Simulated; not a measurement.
# Si2In4S8, r2SCAN: a self-consistent calculation at fixed positions

Program: an electronic-structure code (development build), plane waves with its own PAW datasets. The cell is a known structure type with other elements put in, at an estimated volume, with no exact symmetry. It was generated, and needn't be a real material.

## Input

Lengths are in Å, energies in eV and positions fractional. Keys for the starting density, mixing and convergence are left out.

```yaml
crystal:
  lattice:
    - [0.01601524, 5.31979275, 5.16618125]
    - [5.296209, 0.02874459, 5.1534519]
    - [5.32222332, 5.33307871, 0.00273028]
  atoms:
    - { symbol: Si, position: [0.994609, 0.995637, 0.999834] }
    - { symbol: Si, position: [0.245398, 0.242551, 0.265949] }
    - { symbol: In, position: [0.621609, 0.61995, 0.634491] }
    - { symbol: In, position: [0.116805, 0.636252, 0.618531] }
    - { symbol: In, position: [0.627436, 0.632811, 0.12499] }
    - { symbol: In, position: [0.625534, 0.124728, 0.618726] }
    - { symbol: S, position: [0.396597, 0.392625, 0.37967] }
    - { symbol: S, position: [0.411827, 0.877261, 0.846998] }
    - { symbol: S, position: [0.369052, 0.396274, 0.835277] }
    - { symbol: S, position: [0.868623, 0.412503, 0.871069] }
    - { symbol: S, position: [0.844912, 0.389926, 0.382486] }
    - { symbol: S, position: [0.848961, 0.871439, 0.859926] }
    - { symbol: S, position: [0.390538, 0.828075, 0.390098] }
    - { symbol: S, position: [0.851937, 0.865177, 0.417615] }
kpoints:
  mp_grid: { grid: [3, 3, 3], shift: [0.0, 0.0, 0.0] }
magnetization:
  spin_polarized: false
scf:
  occupations: { method: gaussian, width: 0.29 }
  lower_state_search: "off"
hamiltonian:
  pseudopotentials: { kind: paw }
  xc: r2scan
basis:
  ecutwfc: 500
```

## Result

- Free energy: -30975.4149 eV per cell, -2212.5296 eV per atom (its zero depends on the PAW datasets)
- Energy extrapolated to zero smearing: -30975.3800 eV per cell
- Valence electrons: 108
- k-points at the start of the run: 14
- Spin: not polarised

Electrons near each atom are the smooth valence density's integral over a sphere (radii in Å: Si 1.40, In 1.40, S 1.32). The spheres may overlap, only waves up to 11 Å⁻¹ are summed, and the values aren't ionic charges.

| Atom | Electrons |
|---|---|
| Si 1 | 2.90 |
| Si 2 | 2.92 |
| In 3 | 11.61 |
| In 4 | 11.69 |
| In 5 | 11.69 |
| In 6 | 11.71 |
| S 7 | 5.51 |
| S 8 | 5.51 |
| S 9 | 5.46 |
| S 10 | 5.49 |
| S 11 | 5.49 |
| S 12 | 5.55 |
| S 13 | 5.54 |
| S 14 | 5.54 |

Long-wave Fourier components of the smooth valence density, as its integral over the cell times exp(-iG·r), in electrons:

| h k l | d, Å | Re | Im |
|---|---|---|---|
| 1 1 1 | 6.087 | -16.7 | -16.6 |
| 0 0 1 | 6.082 | -16.6 | 16.0 |
| 1 0 0 | 6.063 | -15.7 | 16.6 |
| 0 1 0 | 6.043 | -15.2 | 16.7 |
| 1 0 1 | 5.312 | 0.49 | 0.18 |
| 0 1 1 | 5.301 | -0.99 | 0.32 |
| 1 1 0 | 5.158 | -0.81 | 0.04 |
| 1 1 2 | 3.767 | 4.07 | 1.70 |
| 1 -1 0 | 3.737 | 3.78 | 0.63 |
| 2 1 1 | 3.706 | 3.97 | -0.38 |
| 1 0 -1 | 3.700 | 3.87 | 0.43 |
| 0 1 -1 | 3.695 | 3.83 | -0.78 |
| 1 2 1 | 3.693 | 4.08 | -1.89 |
| 2 1 2 | 3.203 | 11.7 | -12.9 |

This state isn't known to be the ground state.
